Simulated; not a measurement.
# FZn7Sb8, r2SCAN: a self-consistent calculation at fixed positions

Program: an electronic-structure code (development build), plane waves with its own PAW datasets. The cell is a crystal's, with a point defect. It was generated, and needn't be a real material.

## Input

Lengths are in Å, energies in eV and positions fractional. Keys for the starting density, mixing and convergence are left out.

```yaml
crystal:
  lattice:
    - [6.007514, -0.04567, -0.113758]
    - [-0.056856, 7.88477, 0.021484]
    - [-0.148463, 0.022522, 7.890378]
  atoms:
    - { symbol: F, position: [0.464994, 0.123325, 0.873337] }
    - { symbol: Zn, position: [0.05, 0.912111, 0.36353] }
    - { symbol: Zn, position: [0.957854, 0.393175, 0.161337] }
    - { symbol: Zn, position: [0.537374, 0.623212, 0.631722] }
    - { symbol: Zn, position: [0.559633, 0.867526, 0.133672] }
    - { symbol: Zn, position: [0.97659, 0.131245, 0.624137] }
    - { symbol: Zn, position: [0.01542, 0.589186, 0.877995] }
    - { symbol: Zn, position: [0.450619, 0.381648, 0.391357] }
    - { symbol: Sb, position: [0.128237, 0.072336, 0.125803] }
    - { symbol: Sb, position: [0.343023, 0.893781, 0.609848] }
    - { symbol: Sb, position: [0.653733, 0.438451, 0.894409] }
    - { symbol: Sb, position: [0.860138, 0.579618, 0.387429] }
    - { symbol: Sb, position: [0.856717, 0.912717, 0.897529] }
    - { symbol: Sb, position: [0.63835, 0.07748, 0.387269] }
    - { symbol: Sb, position: [0.354513, 0.582253, 0.109025] }
    - { symbol: Sb, position: [0.104649, 0.409169, 0.622636] }
kpoints:
  mp_grid: { grid: [3, 3, 3], shift: [0.5, 0.5, 0.0] }
magnetization:
  spin_polarized: false
scf:
  occupations: { method: fermi_dirac }
  lower_state_search: "off"
hamiltonian:
  pseudopotentials: { kind: paw }
  xc: r2scan
total_charge: 1
basis:
  ecutwfc: 500
```

## Result

- Free energy: -76087.8490 eV per cell, -4755.4906 eV per atom (its zero depends on the PAW datasets)
- Energy extrapolated to zero smearing: -76087.7319 eV per cell
- Valence electrons: 210
- k-points at the start of the run: 14
- Spin: not polarised

Electrons near each atom are the smooth valence density's integral over a sphere (radii in Å: F 0.96, Zn 1.40, Sb 1.40). The spheres may overlap, only waves up to 11 Å⁻¹ are summed, and the values aren't ionic charges.

| Atom | Electrons |
|---|---|
| F 1 | 6.60 |
| Zn 2 | 11.47 |
| Zn 3 | 11.29 |
| Zn 4 | 11.28 |
| Zn 5 | 11.19 |
| Zn 6 | 11.32 |
| Zn 7 | 11.43 |
| Zn 8 | 11.11 |
| Sb 9 | 13.17 |
| Sb 10 | 13.08 |
| Sb 11 | 13.13 |
| Sb 12 | 13.20 |
| Sb 13 | 13.08 |
| Sb 14 | 13.13 |
| Sb 15 | 13.18 |
| Sb 16 | 13.32 |

Long-wave Fourier components of the smooth valence density, as its integral over the cell times exp(-iG·r), in electrons:

| h k l | d, Å | Re | Im |
|---|---|---|---|
| 0 0 1 | 7.886 | -4.56 | -5.92 |
| 0 1 0 | 7.884 | -6.28 | 4.36 |
| 1 0 0 | 6.004 | 9.42 | 4.01 |
| 0 1 1 | 5.590 | -5.56 | -0.30 |
| 0 1 -1 | 5.561 | -2.05 | 12.7 |
| 1 0 -1 | 4.866 | 2.45 | 3.54 |
| 1 -1 0 | 4.811 | 2.69 | 5.60 |
| 1 1 0 | 4.743 | 1.05 | -11.7 |
| 1 0 1 | 4.692 | 0.79 | 6.03 |
| 1 -1 -1 | 4.169 | 4.10 | 1.39 |
| 1 1 -1 | 4.113 | -5.80 | 4.14 |
| 1 -1 1 | 4.047 | 0.77 | 0.39 |
| 1 1 1 | 4.018 | 2.22 | 3.89 |
| 0 0 2 | 3.943 | 8.18 | -3.20 |

This state isn't known to be the ground state.
